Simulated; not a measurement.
# Nd4Co4Si2C2, PBE: a self-consistent calculation at fixed positions

Program: an electronic-structure code (development build), plane waves with its own PAW datasets. The cell is a slab in vacuum. It was generated, and needn't be a real material.

## Input

Lengths are in Å, energies in eV and positions fractional. Keys for the starting density, mixing and convergence are left out.

```yaml
crystal:
  lattice:
    - [5.649082, 0.0, 0.0]
    - [-0.924726, -5.689397, 0.0]
    - [0.0, 0.0, 19.330117]
  atoms:
    - { symbol: Nd, position: [0.619164, 0.231123, 0.057999] }
    - { symbol: Nd, position: [0.291712, 0.877878, 0.232614] }
    - { symbol: Nd, position: [0.210009, 0.576553, 0.054945] }
    - { symbol: Nd, position: [0.938442, 0.23842, 0.227909] }
    - { symbol: Co, position: [0.7489, 0.764121, 0.030278] }
    - { symbol: Co, position: [0.472989, 0.399355, 0.192497] }
    - { symbol: Co, position: [0.079374, 0.025157, 0.098232] }
    - { symbol: Co, position: [0.79121, 0.712066, 0.275614] }
    - { symbol: Si, position: [0.733189, 0.753627, 0.139602] }
    - { symbol: Si, position: [0.50342, 0.416694, 0.303209] }
    - { symbol: C, position: [0.256741, 0.223378, 0.140561] }
    - { symbol: C, position: [0.955463, 0.9028, 0.321184] }
kpoints:
  mp_grid: { grid: [3, 3, 1], shift: [0.5, 0.5, 0.0] }
magnetization:
  spin_polarized: false
scf:
  occupations: { method: fermi_dirac, width: 0.11 }
  lower_state_search: "off"
hamiltonian:
  pseudopotentials: { kind: paw }
  xc: pbe
basis:
  ecutwfc: 420
```

## Result

- Free energy: -51592.4198 eV per cell, -4299.3683 eV per atom (its zero depends on the PAW datasets)
- Energy extrapolated to zero smearing: -51591.0013 eV per cell
- Valence electrons: 140
- k-points at the start of the run: 5
- Spin: not polarised

Electrons near each atom are the smooth valence density's integral over a sphere (radii in Å: Nd 1.40, Co 1.39, Si 1.40, C 1.06). The spheres may overlap, only waves up to 11 Å⁻¹ are summed, and the values aren't ionic charges.

| Atom | Electrons |
|---|---|
| Nd 1 | 11.57 |
| Nd 2 | 11.55 |
| Nd 3 | 11.55 |
| Nd 4 | 11.58 |
| Co 5 | 16.62 |
| Co 6 | 17.31 |
| Co 7 | 17.40 |
| Co 8 | 17.45 |
| Si 9 | 3.52 |
| Si 10 | 3.37 |
| C 11 | 4.28 |
| C 12 | 3.84 |

Long-wave Fourier components of the smooth valence density, as its integral over the cell times exp(-iG·r), in electrons:

| h k l | d, Å | Re | Im |
|---|---|---|---|
| 0 0 1 | 19.330 | 64.5 | -95.3 |
| 0 0 2 | 9.665 | -19.2 | -52.4 |
| 0 0 3 | 6.443 | 5.08 | -2.11 |
| 0 1 0 | 5.689 | 1.97 | 9.85 |
| 1 0 0 | 5.576 | 4.33 | 11.3 |
| 0 1 1 | 5.458 | 5.54 | 0.47 |
| 0 1 -1 | 5.458 | 0.81 | 1.12 |
| 1 0 1 | 5.357 | 4.44 | -1.24 |
| 1 0 -1 | 5.357 | -3.73 | 4.18 |
| 0 1 2 | 4.903 | -8.89 | 0.72 |
| 0 1 -2 | 4.903 | 18.4 | 9.28 |
| 0 0 4 | 4.832 | 27.9 | -27.6 |
| 1 0 2 | 4.830 | -9.94 | 4.10 |
| 1 0 -2 | 4.830 | 13.6 | 1.38 |

This state isn't known to be the ground state.
